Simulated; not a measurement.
# Eu2V2P6, PBE: a self-consistent calculation at fixed positions

Program: an electronic-structure code (development build), plane waves with its own PAW datasets. The cell is a known structure type with other elements put in, then strained and with its atoms displaced. It was generated, and needn't be a real material.

## Input

Lengths are in Å, energies in eV and positions fractional. Keys for the starting density, mixing and convergence are left out.

```yaml
crystal:
  lattice:
    - [3.408354, 5.556373, -0.012513]
    - [3.197223, -5.432171, -0.022741]
    - [0.029213, -0.004986, -5.413188]
  atoms:
    - { symbol: Eu, position: [0.357692, 0.649083, 0.804957] }
    - { symbol: Eu, position: [0.689801, 0.389738, 0.2307] }
    - { symbol: V, position: [0.024972, 0.033827, 0.020651] }
    - { symbol: V, position: [0.974735, 0.971048, 0.497069] }
    - { symbol: P, position: [0.835681, 0.128935, 0.782508] }
    - { symbol: P, position: [0.147519, 0.817762, 0.237711] }
    - { symbol: P, position: [0.338838, 0.134733, 0.738005] }
    - { symbol: P, position: [0.668764, 0.85765, 0.288219] }
    - { symbol: P, position: [0.157501, 0.357288, 0.263056] }
    - { symbol: P, position: [0.837817, 0.658025, 0.776413] }
kpoints:
  mp_grid: { grid: [3, 3, 4], shift: [0.0, 0.5, 0.5] }
magnetization:
  spin_polarized: false
scf:
  occupations: { method: fermi_dirac }
  lower_state_search: "off"
hamiltonian:
  pseudopotentials: { kind: paw }
  xc: pbe
basis:
  ecutwfc: 420
```

## Result

- Free energy: -27883.3282 eV per cell, -2788.3328 eV per atom (its zero depends on the PAW datasets)
- Energy extrapolated to zero smearing: -27882.4556 eV per cell
- Valence electrons: 90
- k-points at the start of the run: 18
- Spin: not polarised

Electrons near each atom are the smooth valence density's integral over a sphere (radii in Å: Eu 1.40, V 1.40, P 1.39). The spheres may overlap, only waves up to 11 Å⁻¹ are summed, and the values aren't ionic charges.

| Atom | Electrons |
|---|---|
| Eu 1 | 14.66 |
| Eu 2 | 14.68 |
| V 3 | 13.16 |
| V 4 | 13.07 |
| P 5 | 4.82 |
| P 6 | 4.64 |
| P 7 | 4.40 |
| P 8 | 4.66 |
| P 9 | 4.54 |
| P 10 | 4.52 |

Long-wave Fourier components of the smooth valence density, as its integral over the cell times exp(-iG·r), in electrons:

| h k l | d, Å | Re | Im |
|---|---|---|---|
| 1 0 0 | 5.756 | 12.9 | 2.51 |
| 0 1 0 | 5.566 | 7.67 | 3.02 |
| 1 -1 0 | 5.491 | 17.0 | 0.94 |
| 0 0 1 | 5.413 | 6.47 | -2.37 |
| 1 0 1 | 3.959 | 12.7 | -9.05 |
| 1 0 -1 | 3.927 | -16.9 | 0.23 |
| 0 1 1 | 3.900 | -16.0 | 0.53 |
| 0 1 -1 | 3.861 | 8.38 | -3.67 |
| 1 -1 -1 | 3.859 | 14.3 | 2.61 |
| 1 -1 1 | 3.851 | -18.2 | 2.52 |
| 1 1 0 | 3.301 | 31.9 | -4.66 |
| 2 -1 0 | 3.255 | 33.2 | -2.32 |
| 1 -2 0 | 3.151 | 30.6 | 2.66 |
| 2 0 0 | 2.878 | 2.62 | 2.72 |

This state isn't known to be the ground state.
